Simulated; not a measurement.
# Rh6Cr6As5, r2SCAN: a self-consistent calculation at fixed positions

Program: an electronic-structure code (development build), plane waves with its own PAW datasets. The cell is a crystal's, with a point defect. It was generated, and needn't be a real material.

## Input

Lengths are in Å, energies in eV and positions fractional. Keys for the starting density, mixing and convergence are left out.

```yaml
crystal:
  lattice:
    - [6.087432, -0.005629, -0.140942]
    - [-3.048591, 5.462387, 0.11162]
    - [-0.164168, 0.055344, 7.161713]
  atoms:
    - { symbol: Rh, position: [0.240027, 0.006367, 0.984208] }
    - { symbol: Rh, position: [0.22168, 0.983572, 0.494957] }
    - { symbol: Rh, position: [0.762942, 0.739595, 0.006396] }
    - { symbol: Rh, position: [0.746158, 0.746112, 0.527829] }
    - { symbol: Rh, position: [0.040357, 0.268319, 0.990334] }
    - { symbol: Rh, position: [0.012974, 0.262436, 0.505728] }
    - { symbol: Cr, position: [0.620344, 0.991936, 0.265113] }
    - { symbol: Cr, position: [0.60206, 0.000145, 0.767655] }
    - { symbol: Cr, position: [0.407247, 0.433236, 0.222535] }
    - { symbol: Cr, position: [0.389434, 0.405288, 0.744257] }
    - { symbol: Cr, position: [0.993019, 0.578533, 0.240305] }
    - { symbol: Cr, position: [0.96429, 0.610269, 0.746598] }
    - { symbol: As, position: [0.008809, 0.992872, 0.25924] }
    - { symbol: As, position: [0.000427, 0.992059, 0.775241] }
    - { symbol: As, position: [0.324147, 0.648605, 0.005817] }
    - { symbol: As, position: [0.332698, 0.665383, 0.523268] }
    - { symbol: As, position: [0.667724, 0.342001, 0.988365] }
kpoints:
  mp_grid: { grid: [4, 4, 3], shift: [0.5, 0.5, 0.0] }
magnetization:
  spin_polarized: false
scf:
  occupations: { method: fermi_dirac, width: 0.103 }
  lower_state_search: "off"
hamiltonian:
  pseudopotentials: { kind: paw }
  xc: r2scan
basis:
  ecutwfc: 500
```

## Result

- Free energy: -83101.6614 eV per cell, -4888.3330 eV per atom (its zero depends on the PAW datasets)
- Energy extrapolated to zero smearing: -83101.2632 eV per cell
- Valence electrons: 261
- k-points at the start of the run: 24
- Spin: not polarised

Electrons near each atom are the smooth valence density's integral over a sphere (radii in Å: Rh 1.40, Cr 1.40, As 1.40). The spheres may overlap, only waves up to 11 Å⁻¹ are summed, and the values aren't ionic charges.

| Atom | Electrons |
|---|---|
| Rh 1 | 17.23 |
| Rh 2 | 16.88 |
| Rh 3 | 17.08 |
| Rh 4 | 16.78 |
| Rh 5 | 17.12 |
| Rh 6 | 16.61 |
| Cr 7 | 13.26 |
| Cr 8 | 13.35 |
| Cr 9 | 13.55 |
| Cr 10 | 13.60 |
| Cr 11 | 13.37 |
| Cr 12 | 13.63 |
| As 13 | 15.32 |
| As 14 | 15.98 |
| As 15 | 15.06 |
| As 16 | 14.84 |
| As 17 | 14.80 |

Long-wave Fourier components of the smooth valence density, as its integral over the cell times exp(-iG·r), in electrons:

| h k l | d, Å | Re | Im |
|---|---|---|---|
| 0 0 1 | 7.155 | 17.8 | 7.18 |
| 0 1 0 | 5.459 | 12.5 | 15.4 |
| 1 -1 0 | 5.317 | 29.3 | 10.5 |
| 1 0 0 | 5.311 | 26.1 | -12.5 |
| 0 1 1 | 4.372 | -9.67 | -11.2 |
| 1 -1 -1 | 4.368 | -4.71 | -15.0 |
| 1 0 -1 | 4.333 | -4.99 | 7.51 |
| 0 1 -1 | 4.309 | -8.87 | -14.3 |
| 1 0 1 | 4.199 | -6.58 | 6.37 |
| 1 -1 1 | 4.173 | 3.18 | -9.34 |
| 0 0 2 | 3.578 | 21.9 | -0.72 |
| 1 -2 0 | 3.125 | 0.41 | -10.1 |
| 1 1 0 | 3.121 | 2.32 | -3.88 |
| 2 -1 0 | 3.041 | 13.9 | -9.58 |

This state isn't known to be the ground state.
